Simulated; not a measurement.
# Ce4Pd4Pb2, PBE: a self-consistent calculation at fixed positions

Program: an electronic-structure code (development build), plane waves with its own PAW datasets. The cell is strained, with displaced atoms. It was generated, and needn't be a real material.

## Input

Lengths are in Å, energies in eV and positions fractional. Keys for the starting density, mixing and convergence are left out.

```yaml
crystal:
  lattice:
    - [7.873287, -0.028806, -0.010488]
    - [-0.028806, 7.804416, 0.003076]
    - [-0.005126, 0.001503, 3.863031]
  atoms:
    - { symbol: Ce, position: [0.15456, 0.68301, 0.449482] }
    - { symbol: Ce, position: [0.329472, 0.162188, 0.460563] }
    - { symbol: Ce, position: [0.840428, 0.331981, 0.504923] }
    - { symbol: Ce, position: [0.675821, 0.833264, 0.489698] }
    - { symbol: Pd, position: [0.376674, 0.873506, 0.980078] }
    - { symbol: Pd, position: [0.128035, 0.375131, 0.005744] }
    - { symbol: Pd, position: [0.631977, 0.124675, 0.967776] }
    - { symbol: Pd, position: [0.890655, 0.636651, 0.000372] }
    - { symbol: Pb, position: [0.973838, 0.997777, 0.983207] }
    - { symbol: Pb, position: [0.47755, 0.494627, 0.98208] }
kpoints:
  mp_grid: { grid: [3, 3, 5], shift: [0.0, 0.0, 0.0] }
magnetization:
  spin_polarized: false
scf:
  occupations: { method: fermi_dirac }
  lower_state_search: "off"
hamiltonian:
  pseudopotentials: { kind: paw }
  xc: pbe
basis:
  ecutwfc: 420
```

## Result

- Free energy: -78013.6695 eV per cell, -7801.3669 eV per atom (its zero depends on the PAW datasets)
- Energy extrapolated to zero smearing: -78013.2729 eV per cell
- Valence electrons: 148
- k-points at the start of the run: 23
- Spin: not polarised

Electrons near each atom are the smooth valence density's integral over a sphere (radii in Å: Ce 1.40, Pd 1.40, Pb 1.40). The spheres may overlap, only waves up to 11 Å⁻¹ are summed, and the values aren't ionic charges.

| Atom | Electrons |
|---|---|
| Ce 1 | 9.41 |
| Ce 2 | 9.35 |
| Ce 3 | 9.35 |
| Ce 4 | 9.37 |
| Pd 5 | 17.36 |
| Pd 6 | 17.38 |
| Pd 7 | 17.38 |
| Pd 8 | 17.43 |
| Pb 9 | 12.16 |
| Pb 10 | 12.08 |

Long-wave Fourier components of the smooth valence density, as its integral over the cell times exp(-iG·r), in electrons:

| h k l | d, Å | Re | Im |
|---|---|---|---|
| 1 0 0 | 7.873 | 3.03 | -0.19 |
| 0 1 0 | 7.804 | 2.07 | 1.31 |
| 1 -1 0 | 5.563 | -17.2 | 2.60 |
| 1 1 0 | 5.522 | -17.0 | 6.77 |
| 2 0 0 | 3.937 | 6.72 | 5.59 |
| 0 2 0 | 3.902 | 2.72 | 1.61 |
| 0 0 1 | 3.863 | 47.9 | 2.14 |
| 2 -1 0 | 3.525 | 16.2 | -1.96 |
| 1 -2 0 | 3.506 | -22.2 | 0.90 |
| 2 1 0 | 3.504 | -23.0 | 4.03 |
| 1 2 0 | 3.486 | 17.0 | -1.74 |
| 1 0 -1 | 3.472 | 3.95 | 2.29 |
| 1 0 1 | 3.464 | -3.36 | -4.53 |
| 0 1 1 | 3.463 | 0.98 | 3.50 |

This state isn't known to be the ground state.
